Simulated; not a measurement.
# Cs3Cl6Sc, BLYP: a self-consistent calculation at fixed positions

Program: an electronic-structure code (development build), plane waves with its own PAW datasets. The cell is strained, with displaced atoms. It was generated, and needn't be a real material.

## Input

Lengths are in Å, energies in eV and positions fractional. Keys for the starting density, mixing and convergence are left out.

```yaml
crystal:
  lattice:
    - [0.018466, 5.670772, 5.660533]
    - [5.694644, 0.002685, 5.676314]
    - [5.682545, 5.674453, 0.014784]
  atoms:
    - { symbol: Cs, position: [0.228563, 0.25282, 0.247981] }
    - { symbol: Cs, position: [0.749446, 0.735768, 0.743797] }
    - { symbol: Cs, position: [0.484373, 0.508544, 0.525403] }
    - { symbol: Cl, position: [0.2511, 0.774872, 0.738626] }
    - { symbol: Cl, position: [0.771221, 0.191021, 0.786695] }
    - { symbol: Cl, position: [0.781484, 0.233779, 0.192506] }
    - { symbol: Cl, position: [0.277323, 0.767885, 0.220189] }
    - { symbol: Cl, position: [0.759369, 0.813985, 0.190769] }
    - { symbol: Cl, position: [0.228294, 0.22418, 0.789189] }
    - { symbol: Sc, position: [0.997331, 0.980825, 0.023886] }
kpoints:
  mp_grid: { grid: [3, 3, 3], shift: [0.0, 0.5, 0.5] }
magnetization:
  spin_polarized: false
scf:
  occupations: { method: fermi_dirac, width: 0.0393 }
  lower_state_search: "off"
hamiltonian:
  pseudopotentials: { kind: paw }
  xc: blyp
basis:
  ecutwfc: 420
```

## Result

- Free energy: -25737.5095 eV per cell, -2573.7510 eV per atom (its zero depends on the PAW datasets)
- Energy extrapolated to zero smearing: -25737.5095 eV per cell
- Valence electrons: 80
- k-points at the start of the run: 14
- Spin: not polarised

Electrons near each atom are the smooth valence density's integral over a sphere (radii in Å: Cs 1.40, Cl 1.28, Sc 1.40). The spheres may overlap, only waves up to 11 Å⁻¹ are summed, and the values aren't ionic charges.

| Atom | Electrons |
|---|---|
| Cs 1 | 6.65 |
| Cs 2 | 6.65 |
| Cs 3 | 6.79 |
| Cl 4 | 6.25 |
| Cl 5 | 6.22 |
| Cl 6 | 6.24 |
| Cl 7 | 6.22 |
| Cl 8 | 6.27 |
| Cl 9 | 6.22 |
| Sc 10 | 9.45 |

Long-wave Fourier components of the smooth valence density, as its integral over the cell times exp(-iG·r), in electrons:

| h k l | d, Å | Re | Im |
|---|---|---|---|
| 1 1 1 | 6.562 | 4.85 | 0.85 |
| 0 1 0 | 6.558 | 9.57 | 1.29 |
| 0 0 1 | 6.539 | 10.3 | 0.42 |
| 1 0 0 | 6.533 | 5.42 | -0.57 |
| 0 1 1 | 5.679 | 15.0 | -3.92 |
| 1 0 1 | 5.671 | 14.4 | 1.78 |
| 1 1 0 | 5.661 | 14.9 | -0.76 |
| 1 2 1 | 4.020 | 12.4 | 3.05 |
| 1 1 2 | 4.015 | 12.2 | -2.77 |
| 1 -1 0 | 4.011 | 12.3 | 5.13 |
| 0 1 -1 | 4.007 | 14.1 | 0.40 |
| 2 1 1 | 4.006 | 11.9 | 3.40 |
| 1 0 -1 | 3.999 | 12.8 | 4.79 |
| 1 2 2 | 3.429 | -1.20 | -0.31 |

This state isn't known to be the ground state.
